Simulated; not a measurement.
# La7As7, a composed functional: a self-consistent calculation at fixed positions

Program: an electronic-structure code (development build), plane waves with its own PAW datasets. The cell is a slab in vacuum. It was generated, and needn't be a real material.

## Input

Lengths are in Å, energies in eV and positions fractional. Keys for the starting density, mixing and convergence are left out.

```yaml
crystal:
  lattice:
    - [4.283061, 0.0, 0.0]
    - [2.142197, -3.694484, 0.0]
    - [0.0, 0.0, 39.88791233]
  atoms:
    - { symbol: La, position: [0.259327, 0.222748, 0.25532681] }
    - { symbol: La, position: [0.573799, 0.565237, 0.34369658] }
    - { symbol: La, position: [0.903281, 0.887934, 0.4311757] }
    - { symbol: La, position: [0.222034, 0.202835, 0.5204549] }
    - { symbol: La, position: [0.543169, 0.518701, 0.60988611] }
    - { symbol: La, position: [0.880839, 0.845382, 0.70048697] }
    - { symbol: La, position: [0.204833, 0.169712, 0.78690286] }
    - { symbol: As, position: [0.587809, 0.558198, 0.21309714] }
    - { symbol: As, position: [0.907428, 0.891124, 0.29905519] }
    - { symbol: As, position: [0.240432, 0.226929, 0.38725685] }
    - { symbol: As, position: [0.570325, 0.534588, 0.47749912] }
    - { symbol: As, position: [0.853368, 0.886973, 0.56889405] }
    - { symbol: As, position: [0.207684, 0.220217, 0.65626855] }
    - { symbol: As, position: [0.551645, 0.502397, 0.74356883] }
kpoints:
  mp_grid: { grid: [5, 5, 1], shift: [0.0, 0.5, 0.0] }
magnetization:
  spin_polarized: false
scf:
  occupations: { method: fermi_dirac }
  lower_state_search: "off"
hamiltonian:
  pseudopotentials: { kind: paw }
  xc: { exchange: r2scan, correlation: pbe }
efield:
  axis: 3
  dipole_correction: true
basis:
  ecutwfc: 500
```

## Result

- Free energy: -77917.5558 eV per cell, -5565.5397 eV per atom (its zero depends on the PAW datasets)
- Energy extrapolated to zero smearing: -77917.3970 eV per cell
- Valence electrons: 182
- k-points at the start of the run: 13
- Spin: not polarised

Electrons near each atom are the smooth valence density's integral over a sphere (radii in Å: La 1.40, As 1.40). The spheres may overlap, only waves up to 11 Å⁻¹ are summed, and the values aren't ionic charges.

| Atom | Electrons |
|---|---|
| La 1 | 8.20 |
| La 2 | 8.17 |
| La 3 | 8.16 |
| La 4 | 8.15 |
| La 5 | 8.18 |
| La 6 | 8.19 |
| La 7 | 8.13 |
| As 8 | 13.87 |
| As 9 | 14.27 |
| As 10 | 14.32 |
| As 11 | 14.29 |
| As 12 | 14.30 |
| As 13 | 14.27 |
| As 14 | 14.30 |

Long-wave Fourier components of the smooth valence density, as its integral over the cell times exp(-iG·r), in electrons:

| h k l | d, Å | Re | Im |
|---|---|---|---|
| 0 0 1 | 39.888 | -86.2 | -2.19 |
| 0 0 2 | 19.944 | -33.4 | -1.49 |
| 0 0 3 | 13.296 | 14.4 | 1.19 |
| 0 0 4 | 9.972 | 23.3 | 2.82 |
| 0 0 5 | 7.978 | 5.68 | 0.89 |
| 0 0 6 | 6.648 | -13.5 | -3.04 |
| 0 0 7 | 5.698 | -10.9 | -4.70 |
| 0 0 8 | 4.986 | 3.82 | 2.89 |
| 0 0 9 | 4.432 | 7.95 | 5.38 |
| 0 0 10 | 3.989 | 6.60 | 12.9 |
| 1 1 0 | 3.706 | 3.14 | -7.21 |
| 1 0 0 | 3.705 | -10.2 | 2.35 |
| 0 1 0 | 3.695 | -10.0 | -5.54 |
| 1 1 1 | 3.690 | 4.01 | -6.95 |

This state isn't known to be the ground state.
